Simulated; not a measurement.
# PdCoO2, r2SCAN: a self-consistent calculation at fixed positions

Program: an electronic-structure code (development build), plane waves with its own PAW datasets. The cell is strained, with displaced atoms. It was generated, and needn't be a real material.

## Input

Lengths are in Å, energies in eV and positions fractional. Keys for the starting density, mixing and convergence are left out.

```yaml
crystal:
  lattice:
    - [1.46925, 2.422478, -0.048666]
    - [-1.390585, 2.377061, 0.011178]
    - [-0.151589, -1.645188, 6.025909]
  atoms:
    - { symbol: Pd, position: [0.006505, 0.079173, 0.008821], spin: 1.0 }
    - { symbol: Co, position: [0.474757, 0.500813, 0.488366], spin: 3.0 }
    - { symbol: O, position: [0.07358, 0.113985, 0.328034] }
    - { symbol: O, position: [0.915289, 0.921034, 0.67808] }
kpoints:
  mp_grid: { grid: [7, 7, 3], shift: [0.5, 0.5, 0.5] }
magnetization:
  spin_polarized: true
scf:
  occupations: { method: fermi_dirac }
hamiltonian:
  pseudopotentials: { kind: paw }
  xc: r2scan
basis:
  ecutwfc: 500
```

## Result

- Free energy: -13253.0575 eV per cell, -3313.2644 eV per atom (its zero depends on the PAW datasets)
- Energy extrapolated to zero smearing: -13253.0479 eV per cell
- Valence electrons: 47
- k-points at the start of the run: 74
- Spin: collinear, with every site's spin moment under 0.01 μB

Electrons near each atom are the smooth valence density's integral over a sphere (radii in Å: Pd 1.40, Co 1.39, O 0.95). The spheres may overlap, only waves up to 11 Å⁻¹ are summed, and the values aren't ionic charges.

| Atom | Electrons |
|---|---|
| Pd 1 | 17.52 |
| Co 2 | 17.70 |
| O 3 | 5.81 |
| O 4 | 5.72 |

Long-wave Fourier components of the smooth valence density, as its integral over the cell times exp(-iG·r), in electrons:

| h k l | d, Å | Re | Im |
|---|---|---|---|
| 0 0 1 | 6.009 | -4.57 | -1.89 |
| 0 0 2 | 3.005 | 18.8 | 0.69 |
| 1 0 0 | 2.452 | 5.20 | -1.93 |
| 1 0 -1 | 2.427 | 20.7 | 1.10 |
| 0 1 0 | 2.408 | 3.31 | -5.10 |
| 1 1 -1 | 2.382 | 1.64 | -5.39 |
| 0 1 -1 | 2.322 | 19.8 | -4.76 |
| 1 1 0 | 2.310 | 21.4 | -3.18 |
| 0 1 1 | 2.158 | 11.4 | -2.87 |
| 1 0 1 | 2.140 | 12.5 | 1.46 |
| 1 1 -2 | 2.130 | 11.0 | -3.03 |
| 1 0 -2 | 2.092 | -7.73 | 0.02 |
| 0 0 3 | 2.003 | 4.13 | -3.74 |
| 0 1 -2 | 1.984 | -8.15 | -0.94 |

This state isn't known to be the ground state.
